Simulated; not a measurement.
# Pb3Y, PBE: a self-consistent calculation at fixed positions

Program: an electronic-structure code (development build), plane waves with its own PAW datasets. The cell is strained, with displaced atoms. It was generated, and needn't be a real material.

## Input

Lengths are in Å, energies in eV and positions fractional. Keys for the starting density, mixing and convergence are left out.

```yaml
crystal:
  lattice:
    - [4.931512, -0.071816, -0.0205]
    - [-0.071816, 4.941916, -0.010415]
    - [-0.0205, -0.010415, 4.792429]
  atoms:
    - { symbol: Pb, position: [0.952024, 0.449355, 0.514146] }
    - { symbol: Pb, position: [0.551808, 0.967579, 0.471492] }
    - { symbol: Pb, position: [0.521694, 0.49783, 0.048295] }
    - { symbol: "Y", position: [0.05175, 0.971945, 0.990842] }
kpoints:
  mp_grid: { grid: [4, 4, 4], shift: [0.0, 0.0, 0.5] }
magnetization:
  spin_polarized: false
scf:
  occupations: { method: fermi_dirac }
  lower_state_search: "off"
hamiltonian:
  pseudopotentials: { kind: paw }
  xc: pbe
basis:
  ecutwfc: 420
```

## Result

- Free energy: -39568.6266 eV per cell, -9892.1567 eV per atom (its zero depends on the PAW datasets)
- Energy extrapolated to zero smearing: -39568.5840 eV per cell
- Valence electrons: 53
- k-points at the start of the run: 32
- Spin: not polarised

Electrons near each atom are the smooth valence density's integral over a sphere (radii in Å: Pb 1.40, Y 1.40). The spheres may overlap, only waves up to 11 Å⁻¹ are summed, and the values aren't ionic charges.

| Atom | Electrons |
|---|---|
| Pb 1 | 12.08 |
| Pb 2 | 12.10 |
| Pb 3 | 12.08 |
| Y 4 | 8.77 |

Long-wave Fourier components of the smooth valence density, as its integral over the cell times exp(-iG·r), in electrons:

| h k l | d, Å | Re | Im |
|---|---|---|---|
| 0 1 0 | 4.940 | -2.69 | 0.05 |
| 1 0 0 | 4.930 | -3.14 | 5.57 |
| 0 0 1 | 4.792 | -3.17 | -3.67 |
| 1 -1 0 | 3.542 | -2.29 | 0.31 |
| 1 0 -1 | 3.451 | -3.33 | -11.0 |
| 0 1 -1 | 3.447 | -2.92 | 1.21 |
| 1 1 0 | 3.440 | -1.12 | -5.83 |
| 0 1 1 | 3.432 | -2.02 | 2.55 |
| 1 0 1 | 3.422 | -1.92 | -0.97 |
| 1 -1 -1 | 2.852 | 23.6 | -5.61 |
| 1 -1 1 | 2.844 | 24.3 | -8.34 |
| 1 1 -1 | 2.807 | 23.4 | 2.72 |
| 1 1 1 | 2.783 | 23.7 | 0.60 |
| 0 2 0 | 2.470 | 19.9 | 7.42 |

This state isn't known to be the ground state.
